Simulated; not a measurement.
# C4Si4Tb2, PBE: a self-consistent calculation at fixed positions

Program: an electronic-structure code (development build), plane waves with its own PAW datasets. The cell is a known structure type with other elements put in, then strained and with its atoms displaced. It was generated, and needn't be a real material.

## Input

Lengths are in Å, energies in eV and positions fractional. Keys for the starting density, mixing and convergence are left out.

```yaml
crystal:
  lattice:
    - [6.095754, 0.058034, -0.025293]
    - [0.058034, 6.023033, -0.006037]
    - [-0.016951, -0.004046, 3.985785]
  atoms:
    - { symbol: C, position: [0.170158, 0.64146, 0.473868] }
    - { symbol: C, position: [0.339751, 0.161912, 0.522885] }
    - { symbol: C, position: [0.815548, 0.349158, 0.521084] }
    - { symbol: C, position: [0.654758, 0.834941, 0.528589] }
    - { symbol: Si, position: [0.37052, 0.847687, 0.501385] }
    - { symbol: Si, position: [0.115053, 0.353779, 0.529949] }
    - { symbol: Si, position: [0.637921, 0.130313, 0.495533] }
    - { symbol: Si, position: [0.878886, 0.641676, 0.562698] }
    - { symbol: Tb, position: [0.972022, 0.02089, 0.992648] }
    - { symbol: Tb, position: [0.509423, 0.505159, 0.97344] }
kpoints:
  mp_grid: { grid: [3, 3, 5], shift: [0.5, 0.0, 0.5] }
magnetization:
  spin_polarized: false
scf:
  occupations: { method: fermi_dirac }
  lower_state_search: "off"
hamiltonian:
  pseudopotentials: { kind: paw }
  xc: pbe
basis:
  ecutwfc: 420
```

## Result

- Free energy: -23421.7099 eV per cell, -2342.1710 eV per atom (its zero depends on the PAW datasets)
- Energy extrapolated to zero smearing: -23420.9553 eV per cell
- Valence electrons: 70
- k-points at the start of the run: 23
- Spin: not polarised

Electrons near each atom are the smooth valence density's integral over a sphere (radii in Å: C 1.06, Si 1.40, Tb 1.40). The spheres may overlap, only waves up to 11 Å⁻¹ are summed, and the values aren't ionic charges.

| Atom | Electrons |
|---|---|
| C 1 | 4.18 |
| C 2 | 4.07 |
| C 3 | 4.21 |
| C 4 | 4.25 |
| Si 5 | 4.70 |
| Si 6 | 4.79 |
| Si 7 | 4.86 |
| Si 8 | 4.74 |
| Tb 9 | 16.98 |
| Tb 10 | 16.93 |

Long-wave Fourier components of the smooth valence density, as its integral over the cell times exp(-iG·r), in electrons:

| h k l | d, Å | Re | Im |
|---|---|---|---|
| 1 0 0 | 6.095 | -0.60 | 4.13 |
| 0 1 0 | 6.022 | -0.70 | -1.52 |
| 1 1 0 | 4.325 | 21.8 | -0.73 |
| 1 -1 0 | 4.243 | 20.8 | 4.32 |
| 0 0 1 | 3.986 | 8.59 | 4.98 |
| 1 0 -1 | 3.349 | 1.69 | 4.33 |
| 0 1 -1 | 3.327 | 0.19 | 0.36 |
| 1 0 1 | 3.323 | -0.67 | 1.39 |
| 0 1 1 | 3.321 | 0.71 | -2.71 |
| 2 0 0 | 3.047 | 17.7 | 2.34 |
| 0 2 0 | 3.011 | 18.4 | -4.10 |
| 1 1 -1 | 2.942 | 26.1 | -1.59 |
| 1 1 1 | 2.920 | 27.6 | 0.66 |
| 1 -1 -1 | 2.912 | 26.3 | 0.01 |

This state isn't known to be the ground state.
